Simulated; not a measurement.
# O8Cu4Sr4, BLYP: a self-consistent calculation at fixed positions

Program: an electronic-structure code (development build), plane waves with its own PAW datasets. The cell is a known structure type with other elements put in, at an estimated volume. It was generated, and needn't be a real material.

## Input

Lengths are in Å, energies in eV and positions fractional. Keys for the starting density, mixing and convergence are left out.

```yaml
crystal:
  lattice:
    - [3.33366253, 0.0, 0.0]
    - [0.0, 5.81151925, 0.0]
    - [0.0, 0.0, 11.31455105]
  atoms:
    - { symbol: O, position: [0.25, 0.249, 0.461] }
    - { symbol: O, position: [0.75, 0.251, 0.961] }
    - { symbol: O, position: [0.75, 0.751, 0.539] }
    - { symbol: O, position: [0.25, 0.749, 0.039] }
    - { symbol: Cu, position: [0.25, 0.796, 0.631] }
    - { symbol: Cu, position: [0.75, 0.704, 0.131] }
    - { symbol: Cu, position: [0.75, 0.204, 0.369] }
    - { symbol: Cu, position: [0.25, 0.296, 0.869] }
    - { symbol: O, position: [0.25, 0.046, 0.745] }
    - { symbol: O, position: [0.75, 0.454, 0.245] }
    - { symbol: O, position: [0.75, 0.954, 0.255] }
    - { symbol: O, position: [0.25, 0.546, 0.755] }
    - { symbol: Sr, position: [0.25, 0.189, 0.131] }
    - { symbol: Sr, position: [0.75, 0.311, 0.631] }
    - { symbol: Sr, position: [0.75, 0.811, 0.869] }
    - { symbol: Sr, position: [0.25, 0.689, 0.369] }
kpoints:
  mp_grid: { grid: [5, 3, 2], shift: [0.5, 0.0, 0.0] }
magnetization:
  spin_polarized: false
scf:
  occupations: { method: fermi_dirac }
  lower_state_search: "off"
hamiltonian:
  pseudopotentials: { kind: paw }
  xc: blyp
basis:
  ecutwfc: 420
```

## Result

- Free energy: -45325.6265 eV per cell, -2832.8517 eV per atom (its zero depends on the PAW datasets)
- Energy extrapolated to zero smearing: -45325.4145 eV per cell
- Valence electrons: 164
- k-points at the start of the run: 12
- Spin: not polarised

Electrons near each atom are the smooth valence density's integral over a sphere (radii in Å: O 0.95, Cu 1.40, Sr 1.40). The spheres may overlap, only waves up to 11 Å⁻¹ are summed, and the values aren't ionic charges.

| Atom | Electrons |
|---|---|
| O 1 | 5.62 |
| O 2 | 5.62 |
| O 3 | 5.62 |
| O 4 | 5.62 |
| Cu 5 | 18.96 |
| Cu 6 | 18.96 |
| Cu 7 | 18.96 |
| Cu 8 | 18.96 |
| O 9 | 5.67 |
| O 10 | 5.67 |
| O 11 | 5.67 |
| O 12 | 5.67 |
| Sr 13 | 8.12 |
| Sr 14 | 8.12 |
| Sr 15 | 8.12 |
| Sr 16 | 8.12 |

Long-wave Fourier components of the smooth valence density, as its integral over the cell times exp(-iG·r), in electrons:

| h k l | d, Å | Re | Im |
|---|---|---|---|
| 0 0 2 | 5.657 | -10.1 | 0.00 |
| 0 1 1 | 5.170 | -6.61 | 0.00 |
| 0 1 -1 | 5.170 | -6.61 | 0.00 |
| 0 1 2 | 4.054 | 48.0 | 0.00 |
| 0 1 -2 | 4.054 | -48.0 | 0.00 |
| 1 0 1 | 3.198 | 43.2 | 0.00 |
| 1 0 -1 | 3.198 | -43.2 | 0.00 |
| 0 1 3 | 3.164 | 8.91 | 0.00 |
| 0 1 -3 | 3.164 | 8.91 | 0.00 |
| 0 2 0 | 2.906 | -63.5 | 0.00 |
| 0 0 4 | 2.829 | -45.8 | 0.00 |
| 0 2 1 | 2.814 | -21.8 | 0.00 |
| 0 2 -1 | 2.814 | 21.8 | 0.00 |
| 1 1 1 | 2.802 | -30.4 | 0.00 |

This state isn't known to be the ground state.
